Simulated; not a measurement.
# PbF2Br2, PBE: a self-consistent calculation at fixed positions

Program: an electronic-structure code (development build), plane waves with its own PAW datasets. The cell is a crystal's, with a point defect. It was generated, and needn't be a real material.

## Input

Lengths are in Å, energies in eV and positions fractional. Keys for the starting density, mixing and convergence are left out.

```yaml
crystal:
  lattice:
    - [4.295641, -0.012198, -0.034199]
    - [-0.012198, 4.005091, -0.017066]
    - [-0.060288, -0.030085, 7.342377]
  atoms:
    - { symbol: Pb, position: [0.426635, 0.029859, 0.844768] }
    - { symbol: F, position: [0.026565, 0.532101, 0.668709] }
    - { symbol: F, position: [0.498638, 0.987135, 0.360944] }
    - { symbol: Br, position: [0.022016, 0.059126, 0.991087] }
    - { symbol: Br, position: [0.503111, 0.487803, 0.001644] }
kpoints:
  mp_grid: { grid: [4, 5, 3], shift: [0.0, 0.0, 0.5] }
magnetization:
  spin_polarized: false
scf:
  occupations: { method: fermi_dirac }
  lower_state_search: "off"
hamiltonian:
  pseudopotentials: { kind: paw }
  xc: pbe
basis:
  ecutwfc: 420
```

## Result

- Free energy: -19077.9312 eV per cell, -3815.5862 eV per atom (its zero depends on the PAW datasets)
- Energy extrapolated to zero smearing: -19077.8376 eV per cell
- Valence electrons: 42
- k-points at the start of the run: 31
- Spin: not polarised

Electrons near each atom are the smooth valence density's integral over a sphere (radii in Å: Pb 1.40, F 0.96, Br 1.40). The spheres may overlap, only waves up to 11 Å⁻¹ are summed, and the values aren't ionic charges.

| Atom | Electrons |
|---|---|
| Pb 1 | 12.75 |
| F 2 | 6.54 |
| F 3 | 6.44 |
| Br 4 | 6.72 |
| Br 5 | 6.59 |

Long-wave Fourier components of the smooth valence density, as its integral over the cell times exp(-iG·r), in electrons:

| h k l | d, Å | Re | Im |
|---|---|---|---|
| 0 0 1 | 7.341 | 10.8 | 11.0 |
| 1 0 0 | 4.295 | -8.76 | -6.00 |
| 0 1 0 | 4.005 | 8.96 | -1.82 |
| 1 0 -1 | 3.734 | -7.73 | -5.68 |
| 1 0 1 | 3.681 | 0.52 | 1.29 |
| 0 0 2 | 3.671 | 0.28 | 9.62 |
| 0 1 -1 | 3.528 | 2.88 | -1.00 |
| 0 1 1 | 3.503 | 4.28 | -5.78 |
| 1 -1 0 | 2.938 | -11.1 | -3.83 |
| 1 1 0 | 2.920 | -12.2 | -1.63 |
| 1 0 -2 | 2.813 | -1.74 | 16.3 |
| 1 0 2 | 2.768 | 2.62 | -13.7 |
| 1 -1 -1 | 2.732 | 3.74 | 2.74 |
| 1 1 -1 | 2.730 | 6.80 | 2.88 |

This state isn't known to be the ground state.
